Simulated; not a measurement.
# Ce2N2, PBE +U: a self-consistent calculation at fixed positions

Program: an electronic-structure code (development build), plane waves with its own PAW datasets. The cell is a known structure type with other elements put in, at an estimated volume. It was generated, and needn't be a real material.

## Input

Lengths are in Å, energies in eV and positions fractional. Keys for the starting density, mixing and convergence are left out.

```yaml
crystal:
  lattice:
    - [5.1406414, 2.5703207, 2.5703207]
    - [2.5703207, 5.1406414, 2.5703207]
    - [2.5703207, 2.5703207, 5.1406414]
  atoms:
    - { symbol: Ce, position: [0.0, 0.0, 0.0], spin: 1.0 }
    - { symbol: Ce, position: [0.5, 0.5, 0.5], spin: -1.0 }
    - { symbol: "N", position: [0.25, 0.25, 0.25] }
    - { symbol: "N", position: [0.75, 0.75, 0.75] }
kpoints:
  mp_grid: { grid: [6, 6, 6], shift: [0.0, 0.0, 0.0] }
magnetization:
  spin_polarized: true
scf:
  occupations: { method: fermi_dirac }
hamiltonian:
  pseudopotentials: { kind: paw }
  xc: pbe
  hubbard:
    projectors: all-electron-ortho-atomic
    sites: [{ species: Ce, l: f, u_eff: 5.76 }]
basis:
  ecutwfc: 420
```

## Result

- Free energy: -13922.6353 eV per cell, -3480.6588 eV per atom (its zero depends on the PAW datasets)
- Energy extrapolated to zero smearing: -13922.6271 eV per cell
- Valence electrons: 34
- k-points at the start of the run: 32
- Spin: collinear
- Total spin moment of the cell: about 0.0 μB

Electrons near each atom are the smooth valence density's integral over a sphere (radii in Å: Ce 1.40, N 1.02). The spheres may overlap, only waves up to 11 Å⁻¹ are summed, and the values aren't ionic charges. The spin moments are the program's own, from other spheres that don't overlap.

| Atom | Electrons | Spin moment, μB |
|---|---|---|
| Ce 1 | 9.42 | 0.93 |
| Ce 2 | 9.42 | -0.93 |
| N 3 | 4.79 | 0.00 |
| N 4 | 4.79 | 0.00 |

Long-wave Fourier components of the smooth valence density, as its integral over the cell times exp(-iG·r), in electrons:

| h k l | d, Å | Re | Im |
|---|---|---|---|
| 2 2 2 | 2.968 | 2.12 | 0.00 |
| 0 1 1 | 2.968 | 2.12 | 0.00 |
| 1 0 1 | 2.968 | 2.12 | 0.00 |
| 1 1 0 | 2.968 | 2.12 | 0.00 |
| 1 2 1 | 2.570 | 12.9 | 0.00 |
| 2 1 1 | 2.570 | 12.9 | 0.00 |
| 1 1 2 | 2.570 | 12.9 | 0.00 |
| 2 3 3 | 1.817 | 5.10 | 0.00 |
| 3 2 3 | 1.817 | 5.10 | 0.00 |
| 3 3 2 | 1.817 | 5.10 | 0.00 |
| 0 1 -1 | 1.817 | 5.10 | 0.00 |
| 1 0 -1 | 1.817 | 5.10 | 0.00 |
| 1 -1 0 | 1.817 | 5.10 | 0.00 |
| 2 3 1 | 1.550 | -2.14 | 0.00 |

This state isn't known to be the ground state. An open f shell has many self-consistent states, and a run often ends in a higher one.
